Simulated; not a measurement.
# Mg6Ir2, PBE: a self-consistent calculation at fixed positions

Program: an electronic-structure code (development build), plane waves with its own PAW datasets. The cell is strained, with displaced atoms. It was generated, and needn't be a real material.

## Input

Lengths are in Å, energies in eV and positions fractional. Keys for the starting density, mixing and convergence are left out.

```yaml
crystal:
  lattice:
    - [4.443408, -0.003651, 4.1e-05]
    - [-2.224866, 3.844466, -0.000488]
    - [7.5e-05, -0.000976, 8.022843]
  atoms:
    - { symbol: Mg, position: [0.334715, 0.713152, 0.567497] }
    - { symbol: Mg, position: [0.633234, 0.325885, 0.085976] }
    - { symbol: Mg, position: [0.363883, 0.647064, 0.954918] }
    - { symbol: Mg, position: [0.676737, 0.371526, 0.422226] }
    - { symbol: Mg, position: [0.974384, 0.016402, 0.271362] }
    - { symbol: Mg, position: [0.993088, 0.010462, 0.764564] }
    - { symbol: Ir, position: [0.356261, 0.645576, 0.267302] }
    - { symbol: Ir, position: [0.737239, 0.348591, 0.737115] }
kpoints:
  mp_grid: { grid: [5, 5, 3], shift: [0.5, 0.5, 0.5] }
magnetization:
  spin_polarized: false
scf:
  occupations: { method: fermi_dirac }
  lower_state_search: "off"
hamiltonian:
  pseudopotentials: { kind: paw }
  xc: pbe
basis:
  ecutwfc: 420
```

## Result

- Free energy: -35414.0605 eV per cell, -4426.7576 eV per atom (its zero depends on the PAW datasets)
- Energy extrapolated to zero smearing: -35414.0102 eV per cell
- Valence electrons: 94
- k-points at the start of the run: 38
- Spin: not polarised

Electrons near each atom are the smooth valence density's integral over a sphere (radii in Å: Mg 1.40, Ir 1.40). The spheres may overlap, only waves up to 11 Å⁻¹ are summed, and the values aren't ionic charges.

| Atom | Electrons |
|---|---|
| Mg 1 | 9.31 |
| Mg 2 | 9.18 |
| Mg 3 | 9.19 |
| Mg 4 | 9.36 |
| Mg 5 | 9.47 |
| Mg 6 | 9.42 |
| Ir 7 | 16.25 |
| Ir 8 | 16.10 |

Long-wave Fourier components of the smooth valence density, as its integral over the cell times exp(-iG·r), in electrons:

| h k l | d, Å | Re | Im |
|---|---|---|---|
| 0 0 1 | 8.023 | -3.20 | -2.66 |
| 0 0 2 | 4.011 | -20.1 | 2.12 |
| 1 -1 0 | 3.849 | -9.74 | 5.36 |
| 1 0 0 | 3.844 | -10.9 | 4.43 |
| 0 1 0 | 3.843 | -14.6 | -0.35 |
| 1 -1 1 | 3.471 | 12.4 | -4.14 |
| 1 -1 -1 | 3.470 | -4.04 | 7.64 |
| 1 0 -1 | 3.467 | 6.88 | -8.34 |
| 1 0 1 | 3.466 | -11.1 | 6.75 |
| 0 1 -1 | 3.466 | -7.38 | -4.68 |
| 0 1 1 | 3.465 | 7.03 | 0.65 |
| 1 -1 2 | 2.778 | -14.8 | 3.64 |
| 1 -1 -2 | 2.777 | -7.11 | -9.99 |
| 1 0 -2 | 2.776 | -17.4 | -9.42 |

This state isn't known to be the ground state.
